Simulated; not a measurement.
# SbLu2Hg2, PBE: a self-consistent calculation at fixed positions

Program: an electronic-structure code (development build), plane waves with its own PAW datasets. The cell is a crystal's, with a point defect. It was generated, and needn't be a real material.

## Input

Lengths are in Å, energies in eV and positions fractional. Keys for the starting density, mixing and convergence are left out.

```yaml
crystal:
  lattice:
    - [4.869429, -0.00451, 0.063716]
    - [-2.43862, 4.062227, -0.030219]
    - [0.103544, 0.003075, 7.886373]
  atoms:
    - { symbol: Sb, position: [0.286362, 0.662147, 0.308267] }
    - { symbol: Lu, position: [0.956064, 0.010993, 0.011924] }
    - { symbol: Lu, position: [0.984686, 0.93853, 0.536515] }
    - { symbol: Hg, position: [0.350718, 0.732434, 0.699815] }
    - { symbol: Hg, position: [0.640312, 0.282057, 0.240888] }
kpoints:
  mp_grid: { grid: [4, 5, 3], shift: [0.0, 0.0, 0.0] }
magnetization:
  spin_polarized: false
scf:
  occupations: { method: fermi_dirac }
  lower_state_search: "off"
hamiltonian:
  pseudopotentials: { kind: paw }
  xc: pbe
basis:
  ecutwfc: 420
```

## Result

- Free energy: -63575.7298 eV per cell, -12715.1460 eV per atom (its zero depends on the PAW datasets)
- Energy extrapolated to zero smearing: -63575.6637 eV per cell
- Valence electrons: 105
- k-points at the start of the run: 31
- Spin: not polarised

Electrons near each atom are the smooth valence density's integral over a sphere (radii in Å: Sb 1.40, Lu 1.40, Hg 1.40). The spheres may overlap, only waves up to 11 Å⁻¹ are summed, and the values aren't ionic charges.

| Atom | Electrons |
|---|---|
| Sb 1 | 13.22 |
| Lu 2 | 22.59 |
| Lu 3 | 22.77 |
| Hg 4 | 18.62 |
| Hg 5 | 18.76 |

Long-wave Fourier components of the smooth valence density, as its integral over the cell times exp(-iG·r), in electrons:

| h k l | d, Å | Re | Im |
|---|---|---|---|
| 0 0 1 | 7.884 | -9.07 | -10.0 |
| 1 -1 0 | 4.179 | 8.83 | 7.18 |
| 1 0 0 | 4.172 | 17.5 | -3.93 |
| 0 1 0 | 4.060 | 27.5 | 15.6 |
| 0 0 2 | 3.942 | 1.58 | -15.0 |
| 1 -1 1 | 3.726 | -6.54 | 14.1 |
| 1 0 1 | 3.723 | 15.5 | 17.5 |
| 1 -1 -1 | 3.659 | 17.3 | -3.15 |
| 1 0 -1 | 3.653 | -10.0 | 5.14 |
| 0 1 1 | 3.611 | -17.2 | -7.67 |
| 0 1 -1 | 3.608 | 24.9 | -25.5 |
| 1 -1 2 | 2.900 | 47.7 | -7.86 |
| 1 0 2 | 2.899 | 48.1 | 4.78 |
| 1 -1 -2 | 2.837 | 49.9 | 6.82 |

This state isn't known to be the ground state.
